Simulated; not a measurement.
# Ce2Cd2Cs2Se6O, PBE: a self-consistent calculation at fixed positions

Program: an electronic-structure code (development build), plane waves with its own PAW datasets. The cell is a crystal's, with a point defect. It was generated, and needn't be a real material.

## Input

Lengths are in Å, energies in eV and positions fractional. Keys for the starting density, mixing and convergence are left out.

```yaml
crystal:
  lattice:
    - [4.241377, -0.092622, 0.038148]
    - [2.286983, -7.699084, 0.169021]
    - [-0.099307, 0.21741, -11.790994]
  atoms:
    - { symbol: Ce, position: [0.946476, 0.986521, 0.990574] }
    - { symbol: Ce, position: [0.091286, 0.958425, 0.500345] }
    - { symbol: Cd, position: [0.45005, 0.081831, 0.763899] }
    - { symbol: Cd, position: [0.558909, 0.897144, 0.230432] }
    - { symbol: Cs, position: [0.732587, 0.516882, 0.757916] }
    - { symbol: Cs, position: [0.283798, 0.444041, 0.257311] }
    - { symbol: Se, position: [0.025811, 0.885041, 0.756277] }
    - { symbol: Se, position: [0.021314, 0.07169, 0.252831] }
    - { symbol: Se, position: [0.390923, 0.209707, 0.964522] }
    - { symbol: Se, position: [0.599925, 0.739767, 0.434634] }
    - { symbol: Se, position: [0.621315, 0.754446, 0.054767] }
    - { symbol: Se, position: [0.361724, 0.267875, 0.563691] }
    - { symbol: O, position: [0.250822, 0.549469, 0.529773] }
kpoints:
  mp_grid: { grid: [5, 3, 2], shift: [0.5, 0.0, 0.0] }
magnetization:
  spin_polarized: false
scf:
  occupations: { method: fermi_dirac }
  lower_state_search: "off"
hamiltonian:
  pseudopotentials: { kind: paw }
  xc: pbe
basis:
  ecutwfc: 420
```

## Result

- Free energy: -74392.7727 eV per cell, -5722.5210 eV per atom (its zero depends on the PAW datasets)
- Energy extrapolated to zero smearing: -74392.5255 eV per cell
- Valence electrons: 184
- k-points at the start of the run: 16
- Spin: not polarised

Electrons near each atom are the smooth valence density's integral over a sphere (radii in Å: Ce 1.40, Cd 1.40, Cs 1.40, Se 1.40, O 0.95). The spheres may overlap, only waves up to 11 Å⁻¹ are summed, and the values aren't ionic charges.

| Atom | Electrons |
|---|---|
| Ce 1 | 9.48 |
| Ce 2 | 9.41 |
| Cd 3 | 18.87 |
| Cd 4 | 19.11 |
| Cs 5 | 6.69 |
| Cs 6 | 6.68 |
| Se 7 | 15.16 |
| Se 8 | 15.26 |
| Se 9 | 15.26 |
| Se 10 | 15.17 |
| Se 11 | 15.27 |
| Se 12 | 14.87 |
| O 13 | 5.36 |

Long-wave Fourier components of the smooth valence density, as its integral over the cell times exp(-iG·r), in electrons:

| h k l | d, Å | Re | Im |
|---|---|---|---|
| 0 0 1 | 11.783 | -0.25 | -0.11 |
| 0 1 0 | 7.643 | 57.2 | 9.48 |
| 0 1 -1 | 6.525 | -4.40 | -0.91 |
| 0 1 1 | 6.306 | 35.0 | -3.48 |
| 0 0 2 | 5.892 | -9.02 | -2.15 |
| 0 1 -2 | 4.753 | -25.6 | -4.65 |
| 0 1 2 | 4.584 | -28.2 | 3.30 |
| 1 1 0 | 4.130 | -30.6 | 1.12 |
| 1 0 0 | 4.039 | -31.6 | -10.9 |
| 1 1 -1 | 3.929 | 16.5 | -1.24 |
| 0 0 3 | 3.928 | -7.19 | 0.31 |
| 1 1 1 | 3.866 | -34.4 | 1.19 |
| 1 0 -1 | 3.828 | -17.3 | 11.5 |
| 0 2 0 | 3.822 | -2.73 | 3.14 |

This state isn't known to be the ground state.
